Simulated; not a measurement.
# Cl4Ga6, a composed functional: a self-consistent calculation at fixed positions

Program: an electronic-structure code (development build), plane waves with its own PAW datasets. The cell is a known structure type with other elements put in, then strained and with its atoms displaced. It was generated, and needn't be a real material.

## Input

Lengths are in Å, energies in eV and positions fractional. Keys for the starting density, mixing and convergence are left out.

```yaml
crystal:
  lattice:
    - [-5.120219, 0.039704, 2.990455]
    - [5.158055, -0.103706, 3.055458]
    - [-0.085519, 7.446509, 2.942881]
  atoms:
    - { symbol: Cl, position: [0.771236, 0.126957, 0.110289] }
    - { symbol: Cl, position: [0.232973, 0.873125, 0.896914] }
    - { symbol: Cl, position: [0.885607, 0.033253, 0.606832] }
    - { symbol: Cl, position: [0.626541, 0.489473, 0.385355] }
    - { symbol: Ga, position: [0.520027, 0.525737, 0.993118] }
    - { symbol: Ga, position: [0.270216, 0.766202, 0.499548] }
    - { symbol: Ga, position: [0.195765, 0.574333, 0.230349] }
    - { symbol: Ga, position: [0.808497, 0.432983, 0.762615] }
    - { symbol: Ga, position: [0.32044, 0.448177, 0.729762] }
    - { symbol: Ga, position: [0.171032, 0.060433, 0.259932] }
kpoints:
  mp_grid: { grid: [4, 4, 3], shift: [0.0, 0.0, 0.5] }
magnetization:
  spin_polarized: false
scf:
  occupations: { method: gaussian, width: 0.0802 }
  lower_state_search: "off"
hamiltonian:
  pseudopotentials: { kind: paw }
  xc: { exchange: { rpbe: 0.48, slater: 0.52 }, correlation: pbesol }
basis:
  ecutwfc: 420
```

## Result

- Free energy: -26631.7482 eV per cell, -2663.1748 eV per atom (its zero depends on the PAW datasets)
- Energy extrapolated to zero smearing: -26631.7433 eV per cell
- Valence electrons: 106
- k-points at the start of the run: 26
- Spin: not polarised

Electrons near each atom are the smooth valence density's integral over a sphere (radii in Å: Cl 1.28, Ga 1.40). The spheres may overlap, only waves up to 11 Å⁻¹ are summed, and the values aren't ionic charges.

| Atom | Electrons |
|---|---|
| Cl 1 | 6.09 |
| Cl 2 | 6.08 |
| Cl 3 | 6.08 |
| Cl 4 | 6.08 |
| Ga 5 | 11.85 |
| Ga 6 | 11.81 |
| Ga 7 | 11.73 |
| Ga 8 | 11.72 |
| Ga 9 | 11.72 |
| Ga 10 | 11.65 |

Long-wave Fourier components of the smooth valence density, as its integral over the cell times exp(-iG·r), in electrons:

| h k l | d, Å | Re | Im |
|---|---|---|---|
| 0 0 1 | 7.475 | 0.36 | 0.00 |
| 1 -1 0 | 5.137 | 0.32 | 1.74 |
| 0 1 0 | 4.994 | -22.4 | 4.13 |
| 1 0 0 | 4.903 | -2.60 | -21.8 |
| 0 1 1 | 4.894 | -3.05 | -21.5 |
| 1 0 1 | 4.891 | -21.2 | 2.71 |
| 1 -1 1 | 4.290 | 8.66 | -0.90 |
| 1 -1 -1 | 4.180 | 8.25 | 0.01 |
| 0 0 2 | 3.737 | -15.5 | -1.22 |
| 0 1 -1 | 3.670 | -11.5 | 7.27 |
| 1 0 -1 | 3.599 | 5.56 | 12.5 |
| 1 0 2 | 3.585 | -14.4 | 3.46 |
| 0 1 2 | 3.553 | 4.98 | 12.5 |
| 1 -1 2 | 3.063 | 15.4 | 1.11 |

This state isn't known to be the ground state.
